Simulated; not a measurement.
# Cl4Sr7AlO12Fe4, PBE: a self-consistent calculation at fixed positions

Program: an electronic-structure code (development build), plane waves with its own PAW datasets. The cell is a crystal's, with a point defect. It was generated, and needn't be a real material.

## Input

Lengths are in Å, energies in eV and positions fractional. Keys for the starting density, mixing and convergence are left out.

```yaml
crystal:
  lattice:
    - [7.565555, -0.064328, -0.175305]
    - [-0.032164, 3.864704, -0.064409]
    - [3.463396, -0.266852, 13.306945]
  atoms:
    - { symbol: Cl, position: [0.177256, 0.761255, 0.419238] }
    - { symbol: Cl, position: [0.670055, 0.725254, 0.422664] }
    - { symbol: Cl, position: [0.346274, 0.266434, 0.567754] }
    - { symbol: Cl, position: [0.834714, 0.265739, 0.583873] }
    - { symbol: Sr, position: [0.446575, 0.272547, 0.33816] }
    - { symbol: Al, position: [0.931502, 0.230588, 0.348301] }
    - { symbol: Sr, position: [0.060145, 0.759014, 0.649041] }
    - { symbol: Sr, position: [0.544053, 0.784017, 0.657149] }
    - { symbol: O, position: [0.269716, 0.219852, 0.220315] }
    - { symbol: O, position: [0.759249, 0.268184, 0.236105] }
    - { symbol: O, position: [0.012949, 0.742425, 0.230893] }
    - { symbol: O, position: [0.497963, 0.765992, 0.232052] }
    - { symbol: O, position: [0.236217, 0.748417, 0.75777] }
    - { symbol: O, position: [0.747252, 0.758989, 0.767545] }
    - { symbol: O, position: [0.507041, 0.25181, 0.758146] }
    - { symbol: O, position: [0.996159, 0.244278, 0.772204] }
    - { symbol: Sr, position: [0.086528, 0.258738, 0.092622] }
    - { symbol: Sr, position: [0.56713, 0.264702, 0.100467] }
    - { symbol: Sr, position: [0.414591, 0.792573, 0.901691] }
    - { symbol: Sr, position: [0.919515, 0.729587, 0.904548] }
    - { symbol: Fe, position: [0.262877, 0.770202, 0.212275], spin: 4.0 }
    - { symbol: Fe, position: [0.77797, 0.730789, 0.207586], spin: 4.0 }
    - { symbol: Fe, position: [0.216443, 0.244708, 0.793015], spin: 4.0 }
    - { symbol: Fe, position: [0.740528, 0.263714, 0.80078], spin: 4.0 }
    - { symbol: O, position: [0.338546, 0.765775, 0.08192] }
    - { symbol: O, position: [0.8324, 0.755884, 0.073101] }
    - { symbol: O, position: [0.155659, 0.223365, 0.92949] }
    - { symbol: O, position: [0.659305, 0.253335, 0.931168] }
kpoints:
  mp_grid: { grid: [3, 5, 2], shift: [0.0, 0.5, 0.0] }
magnetization:
  spin_polarized: true
scf:
  occupations: { method: fermi_dirac }
hamiltonian:
  pseudopotentials: { kind: paw }
  xc: pbe
basis:
  ecutwfc: 420
```

## Result

- Free energy: -54419.5824 eV per cell, -1943.5565 eV per atom (its zero depends on the PAW datasets)
- Energy extrapolated to zero smearing: -54419.4315 eV per cell
- Valence electrons: 237
- k-points at the start of the run: 16
- Spin: collinear

Electrons near each atom are the smooth valence density's integral over a sphere (radii in Å: Cl 1.28, Sr 1.40, Al 1.40, O 0.95, Fe 1.40). The spheres may overlap, only waves up to 11 Å⁻¹ are summed, and the values aren't ionic charges. The spin moments are the program's own, from other spheres that don't overlap.

| Atom | Electrons | Spin moment, μB |
|---|---|---|
| Cl 1 | 6.27 | -0.05 |
| Cl 2 | 6.26 | -0.02 |
| Cl 3 | 6.32 | -0.02 |
| Cl 4 | 6.31 | 0.00 |
| Sr 5 | 8.30 | 0.00 |
| Al 6 | 1.63 | -0.14 |
| Sr 7 | 8.26 | 0.00 |
| Sr 8 | 8.31 | 0.00 |
| O 9 | 5.79 | -0.11 |
| O 10 | 5.73 | 0.15 |
| O 11 | 5.72 | 0.00 |
| O 12 | 5.76 | 0.00 |
| O 13 | 5.77 | -0.19 |
| O 14 | 5.73 | 0.18 |
| O 15 | 5.71 | 0.02 |
| O 16 | 5.82 | -0.06 |
| Sr 17 | 8.26 | -0.01 |
| Sr 18 | 8.25 | 0.00 |
| Sr 19 | 8.16 | 0.00 |
| Sr 20 | 8.25 | 0.01 |
| Fe 21 | 17.37 | -2.37 |
| Fe 22 | 16.60 | 3.10 |
| Fe 23 | 16.68 | -3.08 |
| Fe 24 | 16.69 | 3.03 |
| O 25 | 5.74 | -0.13 |
| O 26 | 5.72 | 0.20 |
| O 27 | 5.74 | -0.17 |
| O 28 | 5.75 | 0.20 |

Long-wave Fourier components of the smooth valence density, as its integral over the cell times exp(-iG·r), in electrons:

| h k l | d, Å | Re | Im |
|---|---|---|---|
| 0 0 1 | 13.378 | 32.9 | 4.29 |
| 1 0 0 | 7.366 | -3.83 | -3.49 |
| 1 0 1 | 7.185 | 1.67 | 9.18 |
| 0 0 2 | 6.689 | -65.7 | -6.14 |
| 1 0 -1 | 5.906 | 8.09 | -5.20 |
| 1 0 2 | 5.636 | -0.60 | -1.22 |
| 1 0 -2 | 4.468 | 1.92 | 3.75 |
| 0 0 3 | 4.459 | -36.4 | 3.63 |
| 1 0 3 | 4.273 | -7.78 | -1.08 |
| 0 1 0 | 3.862 | 1.32 | 4.71 |
| 2 0 1 | 3.779 | 3.17 | 5.21 |
| 0 1 -1 | 3.746 | -35.2 | -6.43 |
| 2 0 0 | 3.683 | -38.5 | -2.19 |
| 0 1 1 | 3.677 | 38.8 | -3.05 |

This state isn't known to be the ground state.
